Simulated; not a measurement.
# NdAs, PBEsol: a self-consistent calculation at fixed positions

Program: an electronic-structure code (development build), plane waves with its own PAW datasets. The cell is a known structure type with other elements put in, at an estimated volume. It was generated, and needn't be a real material.

## Input

Lengths are in Å, energies in eV and positions fractional. Keys for the starting density, mixing and convergence are left out.

```yaml
crystal:
  lattice:
    - [0.0, 2.951263, 2.951263]
    - [2.951263, 0.0, 2.951263]
    - [2.951263, 2.951263, 0.0]
  atoms:
    - { symbol: Nd, position: [0.0, 0.0, 0.0] }
    - { symbol: As, position: [0.5, 0.5, 0.5] }
kpoints:
  mp_grid: { grid: [5, 5, 5], shift: [0.0, 0.0, 0.0] }
magnetization:
  spin_polarized: false
scf:
  occupations: { method: fermi_dirac }
  lower_state_search: "off"
hamiltonian:
  pseudopotentials: { kind: paw }
  xc: pbesol
basis:
  ecutwfc: 420
```

## Result

- Free energy: -12050.1489 eV per cell, -6025.0745 eV per atom (its zero depends on the PAW datasets)
- Energy extrapolated to zero smearing: -12049.8475 eV per cell
- Valence electrons: 29
- k-points at the start of the run: 10
- Spin: not polarised

Electrons near each atom are the smooth valence density's integral over a sphere (radii in Å: Nd 1.40, As 1.40). The spheres may overlap, only waves up to 11 Å⁻¹ are summed, and the values aren't ionic charges.

| Atom | Electrons |
|---|---|
| Nd 1 | 11.54 |
| As 2 | 14.19 |

Long-wave Fourier components of the smooth valence density, as its integral over the cell times exp(-iG·r), in electrons:

| h k l | d, Å | Re | Im |
|---|---|---|---|
| 1 1 1 | 3.408 | -3.40 | 0.00 |
| 0 0 1 | 3.408 | -3.40 | 0.00 |
| 0 1 0 | 3.408 | -3.40 | 0.00 |
| 1 0 0 | 3.408 | -3.40 | 0.00 |
| 0 1 1 | 2.951 | 16.3 | 0.00 |
| 1 0 1 | 2.951 | 16.3 | 0.00 |
| 1 1 0 | 2.951 | 16.3 | 0.00 |
| 0 1 -1 | 2.087 | 10.9 | 0.00 |
| 1 0 -1 | 2.087 | 10.9 | 0.00 |
| 1 1 2 | 2.087 | 10.9 | 0.00 |
| 1 2 1 | 2.087 | 10.9 | 0.00 |
| 1 -1 0 | 2.087 | 10.9 | 0.00 |
| 2 1 1 | 2.087 | 10.9 | 0.00 |
| 2 2 1 | 1.780 | -4.00 | 0.00 |

This state isn't known to be the ground state.
